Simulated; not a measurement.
# Hf3Au3Hg3, a composed functional: a self-consistent calculation at fixed positions

Program: an electronic-structure code (development build), plane waves with its own PAW datasets. The cell is a known structure type with other elements put in, then strained and with its atoms displaced. It was generated, and needn't be a real material.

## Input

Lengths are in Å, energies in eV and positions fractional. Keys for the starting density, mixing and convergence are left out.

```yaml
crystal:
  lattice:
    - [3.655144, 6.358655, 0.008151]
    - [-3.64598, 6.353365, -0.00414]
    - [0.006145, 0.001157, 3.657801]
  atoms:
    - { symbol: Hf, position: [0.591161, 0.379208, 0.471133] }
    - { symbol: Hf, position: [0.377659, 0.008282, 0.414472] }
    - { symbol: Hf, position: [0.99893, 0.598386, 0.441986] }
    - { symbol: Au, position: [0.022363, 0.967081, 0.490495] }
    - { symbol: Au, position: [0.34342, 0.341677, 0.038057] }
    - { symbol: Au, position: [0.698822, 0.626197, 0.977454] }
    - { symbol: Hg, position: [0.236157, 0.773947, 0.887461] }
    - { symbol: Hg, position: [0.813842, 0.976833, 0.008654] }
    - { symbol: Hg, position: [0.013763, 0.280257, 0.016638] }
kpoints:
  mp_grid: { grid: [3, 3, 5], shift: [0.5, 0.0, 0.0] }
magnetization:
  spin_polarized: false
scf:
  occupations: { method: methfessel_paxton, width: 0.1608 }
  lower_state_search: "off"
hamiltonian:
  pseudopotentials: { kind: paw }
  xc: { exchange: { b88: 0.21, rpbe: 0.79 }, correlation: pbesol }
basis:
  ecutwfc: 420
```

## Result

- Free energy: -128354.9097 eV per cell, -14261.6566 eV per atom (its zero depends on the PAW datasets)
- Energy extrapolated to zero smearing: -128354.9085 eV per cell
- Valence electrons: 195
- k-points at the start of the run: 23
- Spin: not polarised

Electrons near each atom are the smooth valence density's integral over a sphere (radii in Å: Hf 1.40, Au 1.40, Hg 1.40). The spheres may overlap, only waves up to 11 Å⁻¹ are summed, and the values aren't ionic charges.

| Atom | Electrons |
|---|---|
| Hf 1 | 23.90 |
| Hf 2 | 23.86 |
| Hf 3 | 24.03 |
| Au 4 | 19.13 |
| Au 5 | 18.23 |
| Au 6 | 18.15 |
| Hg 7 | 19.50 |
| Hg 8 | 19.19 |
| Hg 9 | 19.04 |

Long-wave Fourier components of the smooth valence density, as its integral over the cell times exp(-iG·r), in electrons:

| h k l | d, Å | Re | Im |
|---|---|---|---|
| 1 1 0 | 6.356 | 6.05 | 2.92 |
| 1 0 0 | 6.335 | 15.2 | -6.70 |
| 0 1 0 | 6.327 | -0.32 | 0.30 |
| 2 1 0 | 3.667 | -8.24 | 13.2 |
| 1 2 0 | 3.663 | 11.1 | -5.74 |
| 0 0 1 | 3.658 | -1.22 | -15.5 |
| 1 -1 0 | 3.651 | 6.21 | -32.0 |
| 2 2 0 | 3.178 | 12.2 | 21.7 |
| 1 0 1 | 3.172 | 5.59 | 7.77 |
| 1 1 1 | 3.171 | -2.37 | 13.3 |
| 0 1 -1 | 3.170 | 8.26 | -0.59 |
| 1 1 -1 | 3.169 | -7.24 | -21.3 |
| 2 0 0 | 3.167 | 14.0 | 7.29 |
| 0 2 0 | 3.164 | 18.6 | 15.4 |

This state isn't known to be the ground state.
